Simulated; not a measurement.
# IrRb2F6, PBE: a self-consistent calculation at fixed positions

Program: an electronic-structure code (development build), plane waves with its own PAW datasets. The cell is strained, with displaced atoms. It was generated, and needn't be a real material.

## Input

Lengths are in Å, energies in eV and positions fractional. Keys for the starting density, mixing and convergence are left out.

```yaml
crystal:
  lattice:
    - [2.883812, 5.106874, 0.05869]
    - [-3.051247, 5.203543, 0.065717]
    - [-0.005641, 0.057659, 4.864097]
  atoms:
    - { symbol: Ir, position: [0.995679, 0.988103, 0.537448] }
    - { symbol: Rb, position: [0.720201, 0.658171, 0.204045] }
    - { symbol: Rb, position: [0.344242, 0.31499, 0.806633] }
    - { symbol: F, position: [0.110509, 0.188577, 0.292802] }
    - { symbol: F, position: [0.750681, 0.096159, 0.293948] }
    - { symbol: F, position: [0.131333, 0.690518, 0.24708] }
    - { symbol: F, position: [0.296522, 0.899119, 0.693836] }
    - { symbol: F, position: [0.827705, 0.860547, 0.689013] }
    - { symbol: F, position: [0.825666, 0.293929, 0.708614] }
kpoints:
  mp_grid: { grid: [4, 4, 4], shift: [0.0, 0.0, 0.0] }
magnetization:
  spin_polarized: false
scf:
  occupations: { method: fermi_dirac }
  lower_state_search: "off"
hamiltonian:
  pseudopotentials: { kind: paw }
  xc: pbe
basis:
  ecutwfc: 420
```

## Result

- Free energy: -23318.9248 eV per cell, -2590.9916 eV per atom (its zero depends on the PAW datasets)
- Energy extrapolated to zero smearing: -23318.8334 eV per cell
- Valence electrons: 77
- k-points at the start of the run: 36
- Spin: not polarised

Electrons near each atom are the smooth valence density's integral over a sphere (radii in Å: Ir 1.40, Rb 1.40, F 0.96). The spheres may overlap, only waves up to 11 Å⁻¹ are summed, and the values aren't ionic charges.

| Atom | Electrons |
|---|---|
| Ir 1 | 18.24 |
| Rb 2 | 7.49 |
| Rb 3 | 7.46 |
| F 4 | 6.73 |
| F 5 | 6.90 |
| F 6 | 6.69 |
| F 7 | 6.87 |
| F 8 | 6.97 |
| F 9 | 6.82 |

Long-wave Fourier components of the smooth valence density, as its integral over the cell times exp(-iG·r), in electrons:

| h k l | d, Å | Re | Im |
|---|---|---|---|
| 0 1 0 | 5.215 | 20.4 | -0.60 |
| 1 1 0 | 5.152 | 14.3 | 2.76 |
| 1 0 0 | 5.071 | 22.3 | 4.10 |
| 0 0 1 | 4.863 | -18.5 | 2.15 |
| 0 1 1 | 3.581 | -13.6 | 4.97 |
| 1 1 1 | 3.579 | -13.2 | 4.01 |
| 0 1 -1 | 3.533 | -20.0 | -5.28 |
| 1 0 1 | 3.528 | -12.7 | -6.35 |
| 1 1 -1 | 3.495 | -15.0 | -2.82 |
| 1 0 -1 | 3.492 | -15.7 | 1.67 |
| 1 2 0 | 3.015 | 6.61 | -0.89 |
| 1 -1 0 | 2.966 | 9.72 | 1.23 |
| 2 1 0 | 2.932 | 7.37 | 2.66 |
| 0 2 0 | 2.608 | -4.67 | 1.39 |

This state isn't known to be the ground state.
